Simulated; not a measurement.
# H8Br8, r2SCAN: a self-consistent calculation at fixed positions

Program: an electronic-structure code (development build), plane waves with its own PAW datasets. The cell is a known structure type with other elements put in, then strained and with its atoms displaced. It was generated, and needn't be a real material.

## Input

Lengths are in Å, energies in eV and positions fractional. Keys for the starting density, mixing and convergence are left out.

```yaml
crystal:
  lattice:
    - [-3.695104, 5.554841, 4.006323]
    - [4.360386, -5.541733, 4.01385]
    - [3.694995, 5.541652, -3.988618]
  atoms:
    - { symbol: H, position: [0.241835, 0.482219, 0.922003] }
    - { symbol: H, position: [0.436451, 0.989559, 0.212991] }
    - { symbol: H, position: [0.775074, 0.512765, 0.102891] }
    - { symbol: H, position: [0.594835, 0.995264, 0.76925] }
    - { symbol: H, position: [0.445021, 0.540266, 0.293911] }
    - { symbol: H, position: [0.755829, 0.975956, 0.40915] }
    - { symbol: H, position: [0.558241, 0.48059, 0.726157] }
    - { symbol: H, position: [0.212345, 0.003518, 0.582805] }
    - { symbol: Br, position: [0.230757, 0.505216, 0.730006] }
    - { symbol: Br, position: [0.247387, 0.00907, 0.231503] }
    - { symbol: Br, position: [0.80195, 0.51593, 0.257889] }
    - { symbol: Br, position: [0.761371, 0.99346, 0.766061] }
    - { symbol: Br, position: [0.242462, 0.539399, 0.289248] }
    - { symbol: Br, position: [0.749053, 0.965842, 0.226689] }
    - { symbol: Br, position: [0.773941, 0.485682, 0.721168] }
    - { symbol: Br, position: [0.25637, 0.013938, 0.765981] }
kpoints:
  mp_grid: { grid: [3, 3, 3], shift: [0.0, 0.5, 0.0] }
magnetization:
  spin_polarized: false
scf:
  occupations: { method: fermi_dirac, width: 0.0827 }
  lower_state_search: "off"
hamiltonian:
  pseudopotentials: { kind: paw }
  xc: r2scan
total_charge: -2
basis:
  ecutwfc: 500
```

## Result

- Free energy: -22463.9174 eV per cell, -1403.9948 eV per atom (its zero depends on the PAW datasets)
- Energy extrapolated to zero smearing: -22463.8576 eV per cell
- Valence electrons: 66
- k-points at the start of the run: 14
- Spin: not polarised

Electrons near each atom are the smooth valence density's integral over a sphere (radii in Å: H 0.66, Br 1.40). The spheres may overlap, only waves up to 11 Å⁻¹ are summed, and the values aren't ionic charges.

| Atom | Electrons |
|---|---|
| H 1 | 0.60 |
| H 2 | 0.63 |
| H 3 | 0.94 |
| H 4 | 0.83 |
| H 5 | 0.63 |
| H 6 | 0.75 |
| H 7 | 0.59 |
| H 8 | 0.71 |
| Br 9 | 6.15 |
| Br 10 | 6.18 |
| Br 11 | 6.45 |
| Br 12 | 6.37 |
| Br 13 | 6.18 |
| Br 14 | 6.29 |
| Br 15 | 6.15 |
| Br 16 | 6.27 |

Long-wave Fourier components of the smooth valence density, as its integral over the cell times exp(-iG·r), in electrons:

| h k l | d, Å | Re | Im |
|---|---|---|---|
| 1 0 0 | 6.509 | 1.15 | -0.38 |
| 1 -1 0 | 6.504 | -2.33 | 0.20 |
| 0 0 1 | 6.502 | -0.90 | -0.04 |
| 0 1 -1 | 6.489 | -0.09 | -0.05 |
| 0 1 0 | 5.933 | -0.34 | 2.47 |
| 1 -1 1 | 5.548 | -0.17 | -0.30 |
| 1 0 -1 | 5.444 | -0.44 | 1.13 |
| 1 0 1 | 4.057 | 0.01 | 0.41 |
| 1 -2 1 | 4.048 | -0.62 | -1.07 |
| 1 -1 -1 | 4.013 | 0.36 | -0.65 |
| 1 1 -1 | 4.009 | -0.59 | -1.56 |
| 2 -1 0 | 3.890 | -1.23 | -0.60 |
| 0 1 -2 | 3.881 | 0.12 | -1.19 |
| 0 1 1 | 3.527 | 4.65 | -0.34 |

This state isn't known to be the ground state.
